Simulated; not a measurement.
# Sr4F4Cl4Se, r2SCAN: a self-consistent calculation at fixed positions

Program: an electronic-structure code (development build), plane waves with its own PAW datasets. The cell is a crystal's, with a point defect. It was generated, and needn't be a real material.

## Input

Lengths are in Å, energies in eV and positions fractional. Keys for the starting density, mixing and convergence are left out.

```yaml
crystal:
  lattice:
    - [4.269788, -0.007795, -6.881154]
    - [-0.144083, 4.247846, -0.080816]
    - [4.263391, -0.280371, 6.877361]
  atoms:
    - { symbol: Sr, position: [0.037788, 0.269904, 0.23507] }
    - { symbol: Sr, position: [0.521535, 0.25652, 0.704399] }
    - { symbol: Sr, position: [0.45481, 0.738618, 0.272243] }
    - { symbol: Sr, position: [0.952769, 0.739985, 0.761427] }
    - { symbol: F, position: [0.362314, 0.262086, 0.361523] }
    - { symbol: F, position: [0.884129, 0.285471, 0.877476] }
    - { symbol: F, position: [0.120127, 0.748387, 0.124992] }
    - { symbol: F, position: [0.626699, 0.75623, 0.640745] }
    - { symbol: Cl, position: [0.318157, 0.305467, 0.973655] }
    - { symbol: Cl, position: [0.804608, 0.242798, 0.454015] }
    - { symbol: Cl, position: [0.199428, 0.801403, 0.562859] }
    - { symbol: Cl, position: [0.685791, 0.780745, 0.030774] }
    - { symbol: Se, position: [0.395296, 0.711634, 0.908036] }
kpoints:
  mp_grid: { grid: [3, 4, 3], shift: [0.5, 0.0, 0.5] }
magnetization:
  spin_polarized: false
scf:
  occupations: { method: fermi_dirac, width: 0.0413 }
  lower_state_search: "off"
hamiltonian:
  pseudopotentials: { kind: paw }
  xc: r2scan
basis:
  ecutwfc: 500
```

## Result

- Free energy: -27293.4862 eV per cell, -2099.4989 eV per atom (its zero depends on the PAW datasets)
- Energy extrapolated to zero smearing: -27293.4852 eV per cell
- Valence electrons: 112
- k-points at the start of the run: 19
- Spin: not polarised

Electrons near each atom are the smooth valence density's integral over a sphere (radii in Å: Sr 1.40, F 0.96, Cl 1.28, Se 1.40). The spheres may overlap, only waves up to 11 Å⁻¹ are summed, and the values aren't ionic charges.

| Atom | Electrons |
|---|---|
| Sr 1 | 7.99 |
| Sr 2 | 8.05 |
| Sr 3 | 8.12 |
| Sr 4 | 8.03 |
| F 5 | 6.77 |
| F 6 | 6.75 |
| F 7 | 6.75 |
| F 8 | 6.77 |
| Cl 9 | 6.58 |
| Cl 10 | 6.26 |
| Cl 11 | 6.32 |
| Cl 12 | 6.46 |
| Se 13 | 15.92 |

Long-wave Fourier components of the smooth valence density, as its integral over the cell times exp(-iG·r), in electrons:

| h k l | d, Å | Re | Im |
|---|---|---|---|
| 1 0 0 | 7.251 | -12.0 | -10.2 |
| 0 0 1 | 7.232 | 11.8 | 8.29 |
| 1 0 -1 | 6.875 | 10.1 | -0.90 |
| 1 0 1 | 4.259 | -9.91 | -12.3 |
| 0 1 0 | 4.238 | -5.59 | 13.0 |
| 2 0 -1 | 4.041 | 10.1 | 7.78 |
| 1 0 -2 | 4.032 | -9.88 | 5.51 |
| 0 1 -1 | 3.788 | 3.55 | 13.0 |
| 1 -1 0 | 3.720 | -4.48 | 12.5 |
| 1 1 -1 | 3.672 | 7.00 | -8.80 |
| 2 0 0 | 3.625 | 9.93 | 14.1 |
| 0 0 2 | 3.616 | -3.24 | 8.37 |
| 1 1 0 | 3.601 | 8.21 | -7.15 |
| 1 -1 -1 | 3.547 | -6.91 | 14.5 |

This state isn't known to be the ground state.
